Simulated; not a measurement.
# Mn2U2O8, a composed functional: a self-consistent calculation at fixed positions

Program: an electronic-structure code (development build), plane waves with its own PAW datasets. The cell matches entry 1008131 of the Crystallography Open Database, at 1.000 times its volume per atom.

## Input

Lengths are in Å, energies in eV and positions fractional. Keys for the starting density, mixing and convergence are left out.

```yaml
crystal:
  lattice:
    - [-3.3235, 3.492, 3.375]
    - [3.3235, -3.492, 3.375]
    - [3.3235, 3.492, -3.375]
  atoms:
    - { symbol: Mn, position: [0.5, 0.5, 0.0] }
    - { symbol: Mn, position: [0.0, 0.5, 0.5] }
    - { symbol: U, position: [0.27, 0.02, 0.25] }
    - { symbol: U, position: [0.73, 0.98, 0.75] }
    - { symbol: O, position: [0.272, 0.315, 0.543] }
    - { symbol: O, position: [0.272, 0.729, 0.957] }
    - { symbol: O, position: [0.728, 0.271, 0.043] }
    - { symbol: O, position: [0.728, 0.685, 0.457] }
    - { symbol: O, position: [0.181, 0.195, 0.986] }
    - { symbol: O, position: [0.709, 0.195, 0.514] }
    - { symbol: O, position: [0.819, 0.805, 0.014] }
    - { symbol: O, position: [0.291, 0.805, 0.486] }
kpoints:
  mp_grid: { grid: [4, 4, 4], shift: [0.5, 0.5, 0.5] }
magnetization:
  spin_polarized: false
scf:
  occupations: { method: fermi_dirac }
  lower_state_search: "off"
hamiltonian:
  pseudopotentials: { kind: paw }
  xc: { exchange: slater, correlation: pbe }
basis:
  ecutwfc: 420
```

## Result

- Free energy: -39222.7675 eV per cell, -3268.5640 eV per atom (its zero depends on the PAW datasets)
- Energy extrapolated to zero smearing: -39222.4283 eV per cell
- Valence electrons: 106
- k-points at the start of the run: 17
- Spin: not polarised

Electrons near each atom are the smooth valence density's integral over a sphere (radii in Å: Mn 1.40, U 1.40, O 0.95). The spheres may overlap, only waves up to 11 Å⁻¹ are summed, and the values aren't ionic charges.

| Atom | Electrons |
|---|---|
| Mn 1 | 14.27 |
| Mn 2 | 14.27 |
| U 3 | 11.59 |
| U 4 | 11.59 |
| O 5 | 5.64 |
| O 6 | 5.64 |
| O 7 | 5.64 |
| O 8 | 5.64 |
| O 9 | 5.63 |
| O 10 | 5.63 |
| O 11 | 5.63 |
| O 12 | 5.63 |

Long-wave Fourier components of the smooth valence density, as the integral over the cell of the density times exp(-iG·r), in electrons:

| h k l | d, Å | Re | Im |
|---|---|---|---|
| 0 1 -1 | 4.854 | 3.49 | 0.00 |
| 1 0 0 | 4.854 | -3.49 | 0.00 |
| 0 1 0 | 4.736 | -5.29 | 0.00 |
| 1 0 -1 | 4.736 | -5.29 | 0.00 |
| 1 -1 1 | 3.492 | 8.76 | 0.00 |
| 1 1 -1 | 3.375 | 37.8 | 0.00 |
| 1 -1 -1 | 3.324 | 36.8 | 0.00 |
| 0 1 -2 | 2.811 | -19.2 | 0.00 |
| 1 -2 1 | 2.811 | -19.2 | 0.00 |
| 1 0 1 | 2.811 | -19.2 | 0.00 |
| 2 -1 0 | 2.811 | -19.2 | 0.00 |
| 0 2 -1 | 2.764 | 0.21 | 0.00 |
| 1 1 -2 | 2.764 | 0.21 | 0.00 |
| 1 1 0 | 2.764 | -0.21 | 0.00 |

This state isn't known to be the ground state. Spin polarisation was switched off, and a magnetic state may lie much lower.
